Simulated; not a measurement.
# Bi4Cl4Se4, a composed functional: a self-consistent calculation at fixed positions

Program: an electronic-structure code (development build), plane waves with its own PAW datasets. The cell is a known structure type with other elements put in, at an estimated volume, with no exact symmetry. It was generated, and needn't be a real material.

## Input

Lengths are in Å, energies in eV and positions fractional. Keys for the starting density, mixing and convergence are left out.

```yaml
crystal:
  lattice:
    - [7.71441223, 0.10145495, -0.03516734]
    - [0.13004693, 9.91743682, -0.1027191]
    - [-0.01826875, -0.04162877, 4.0609809]
  atoms:
    - { symbol: Bi, position: [0.107582, 0.133708, 0.192722] }
    - { symbol: Bi, position: [0.862664, 0.840616, 0.686191] }
    - { symbol: Bi, position: [0.62669, 0.347124, 0.229118] }
    - { symbol: Bi, position: [0.403213, 0.617177, 0.857546] }
    - { symbol: Cl, position: [0.509701, 0.789798, 0.25355] }
    - { symbol: Cl, position: [0.481477, 0.196439, 0.774015] }
    - { symbol: Cl, position: [0.982716, 0.700562, 0.286951] }
    - { symbol: Cl, position: [0.02744, 0.269946, 0.658837] }
    - { symbol: Se, position: [0.793357, 0.068296, 0.233233] }
    - { symbol: Se, position: [0.258144, 0.967702, 0.710133] }
    - { symbol: Se, position: [0.237952, 0.453147, 0.232613] }
    - { symbol: Se, position: [0.712495, 0.57312, 0.700255] }
kpoints:
  mp_grid: { grid: [3, 2, 5], shift: [0.5, 0.5, 0.0] }
magnetization:
  spin_polarized: false
scf:
  occupations: { method: fermi_dirac }
  lower_state_search: "off"
hamiltonian:
  pseudopotentials: { kind: paw }
  xc: { exchange: r2scan, correlation: pbesol }
basis:
  ecutwfc: 500
```

## Result

- Free energy: -75989.1717 eV per cell, -6332.4310 eV per atom (its zero depends on the PAW datasets)
- Energy extrapolated to zero smearing: -75989.1669 eV per cell
- Valence electrons: 152
- k-points at the start of the run: 15
- Spin: not polarised

Electrons near each atom are the smooth valence density's integral over a sphere (radii in Å: Bi 1.40, Cl 1.28, Se 1.40). The spheres may overlap, only waves up to 11 Å⁻¹ are summed, and the values aren't ionic charges.

| Atom | Electrons |
|---|---|
| Bi 1 | 12.84 |
| Bi 2 | 12.66 |
| Bi 3 | 12.52 |
| Bi 4 | 12.85 |
| Cl 5 | 6.30 |
| Cl 6 | 6.24 |
| Cl 7 | 6.38 |
| Cl 8 | 6.42 |
| Se 9 | 15.13 |
| Se 10 | 14.98 |
| Se 11 | 14.99 |
| Se 12 | 15.15 |

Long-wave Fourier components of the smooth valence density, as the integral over the cell of the density times exp(-iG·r), in electrons:

| h k l | d, Å | Re | Im |
|---|---|---|---|
| 0 1 0 | 9.913 | 0.10 | -1.75 |
| 1 0 0 | 7.712 | -0.39 | 1.79 |
| 1 1 0 | 6.166 | 16.1 | -4.65 |
| 1 -1 0 | 6.011 | 28.0 | 3.80 |
| 0 2 0 | 4.957 | 13.9 | -12.5 |
| 1 2 0 | 4.220 | 3.75 | -13.1 |
| 1 -2 0 | 4.121 | -7.58 | -10.6 |
| 0 0 1 | 4.060 | -0.20 | -3.69 |
| 2 0 0 | 3.856 | -25.2 | -0.35 |
| 0 1 -1 | 3.784 | 22.8 | -6.81 |
| 0 1 1 | 3.731 | -30.0 | -3.56 |
| 2 1 0 | 3.626 | -25.6 | 11.7 |
| 1 0 -1 | 3.606 | -8.61 | 0.99 |
| 1 0 1 | 3.580 | -7.02 | -16.2 |

This state isn't known to be the ground state.
